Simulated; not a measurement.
# Li3LaCd2, r2SCAN: a self-consistent calculation at fixed positions

Program: an electronic-structure code (development build), plane waves with its own PAW datasets. The cell is a known structure type with other elements put in, at an estimated volume. It was generated, and needn't be a real material.

## Input

Lengths are in Å, energies in eV and positions fractional. Keys for the starting density, mixing and convergence are left out.

```yaml
crystal:
  lattice:
    - [4.569706, 0.0, 0.0]
    - [-2.284853, 3.957486, 0.0]
    - [0.0, 0.0, 7.332429]
  atoms:
    - { symbol: Li, position: [0.3333, 0.6667, 0.646] }
    - { symbol: Li, position: [0.6667, 0.3333, 0.354] }
    - { symbol: Li, position: [0.0, 0.0, 0.5] }
    - { symbol: La, position: [0.0, 0.0, 0.0] }
    - { symbol: Cd, position: [0.3333, 0.6667, 0.25575] }
    - { symbol: Cd, position: [0.6667, 0.3333, 0.74425] }
kpoints:
  mp_grid: { grid: [5, 5, 3], shift: [0.0, 0.0, 0.5] }
magnetization:
  spin_polarized: false
scf:
  occupations: { method: fermi_dirac }
  lower_state_search: "off"
hamiltonian:
  pseudopotentials: { kind: paw }
  xc: r2scan
basis:
  ecutwfc: 500
```

## Result

- Free energy: -23417.3738 eV per cell, -3902.8956 eV per atom (its zero depends on the PAW datasets)
- Energy extrapolated to zero smearing: -23417.2986 eV per cell
- Valence electrons: 60
- k-points at the start of the run: 24
- Spin: not polarised

Electrons near each atom are the smooth valence density's integral over a sphere (radii in Å: Li 1.40, La 1.40, Cd 1.40). The spheres may overlap, only waves up to 11 Å⁻¹ are summed, and the values aren't ionic charges.

| Atom | Electrons |
|---|---|
| Li 1 | 2.72 |
| Li 2 | 2.72 |
| Li 3 | 2.59 |
| La 4 | 8.15 |
| Cd 5 | 18.84 |
| Cd 6 | 18.84 |

Long-wave Fourier components of the smooth valence density, as its integral over the cell times exp(-iG·r), in electrons:

| h k l | d, Å | Re | Im |
|---|---|---|---|
| 0 0 1 | 7.332 | 1.75 | 0.00 |
| 1 0 0 | 3.958 | -9.93 | 0.00 |
| 0 1 0 | 3.958 | -9.93 | 0.00 |
| 1 -1 0 | 3.958 | -9.96 | 0.00 |
| 0 0 2 | 3.666 | -24.0 | 0.00 |
| 0 1 1 | 3.483 | 27.3 | 0.00 |
| 0 1 -1 | 3.483 | -18.1 | 0.00 |
| 1 0 1 | 3.483 | -18.1 | 0.00 |
| 1 0 -1 | 3.483 | 27.3 | 0.00 |
| 1 -1 1 | 3.483 | 27.3 | 0.00 |
| 1 -1 -1 | 3.483 | -18.1 | 0.00 |
| 0 1 2 | 2.689 | 19.1 | 0.00 |
| 0 1 -2 | 2.689 | 16.4 | 0.00 |
| 1 0 2 | 2.689 | 16.4 | 0.00 |

This state isn't known to be the ground state.
